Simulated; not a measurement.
# Te2, PBE: a self-consistent calculation at fixed positions

Program: an electronic-structure code (development build), plane waves with its own PAW datasets. The system is an isolated atom, molecule or cluster in a periodic box.

## Input

Lengths are in Å, energies in eV and positions fractional. Keys for the starting density, mixing and convergence are left out.

```yaml
crystal:
  lattice:
    - [11.067214, 0.0, 0.0]
    - [0.0, 11.539949, 0.0]
    - [0.0, 0.0, 13.444991]
  atoms:
    - { symbol: Te, position: [0.801408, 0.692739, 0.194463] }
    - { symbol: Te, position: [0.693773, 0.90354, 0.350686] }
kpoints:
  mp_grid: { grid: [1, 1, 1], shift: [0.0, 0.0, 0.0] }
magnetization:
  spin_polarized: false
scf:
  occupations: { method: gaussian, width: 0.0456 }
  lower_state_search: "off"
hamiltonian:
  pseudopotentials: { kind: paw }
  xc: pbe
basis:
  ecutwfc: 420
```

## Result

- Free energy: -13956.2103 eV per cell, -6978.1052 eV per atom (its zero depends on the PAW datasets)
- Energy extrapolated to zero smearing: -13956.1846 eV per cell
- Valence electrons: 32
- k-points at the start of the run: 1
- Spin: not polarised

Electrons near each atom are the smooth valence density's integral over a sphere (radii in Å: Te 1.40). The spheres may overlap, only waves up to 11 Å⁻¹ are summed, and the values aren't ionic charges.

| Atom | Electrons |
|---|---|
| Te 1 | 13.78 |
| Te 2 | 13.78 |

Long-wave Fourier components of the smooth valence density, as its integral over the cell times exp(-iG·r), in electrons:

| h k l | d, Å | Re | Im |
|---|---|---|---|
| 0 0 1 | 13.445 | -3.86 | -27.0 |
| 0 1 0 | 11.540 | 7.20 | 23.1 |
| 1 0 0 | 11.067 | -0.43 | 28.7 |
| 0 1 1 | 8.757 | 11.0 | -5.23 |
| 0 1 -1 | 8.757 | -28.7 | 4.65 |
| 1 0 1 | 8.545 | 28.8 | -3.67 |
| 1 0 -1 | 8.545 | -19.8 | -3.13 |
| 1 1 0 | 7.988 | -26.5 | 7.82 |
| 1 -1 0 | 7.988 | 15.1 | 4.95 |
| 1 1 1 | 6.867 | 8.08 | 17.7 |
| 1 1 -1 | 6.867 | -4.03 | -27.5 |
| 1 -1 1 | 6.867 | 4.31 | -24.2 |
| 1 -1 -1 | 6.867 | -1.07 | 2.17 |
| 0 0 2 | 6.723 | -15.1 | 4.40 |

This state isn't known to be the ground state.
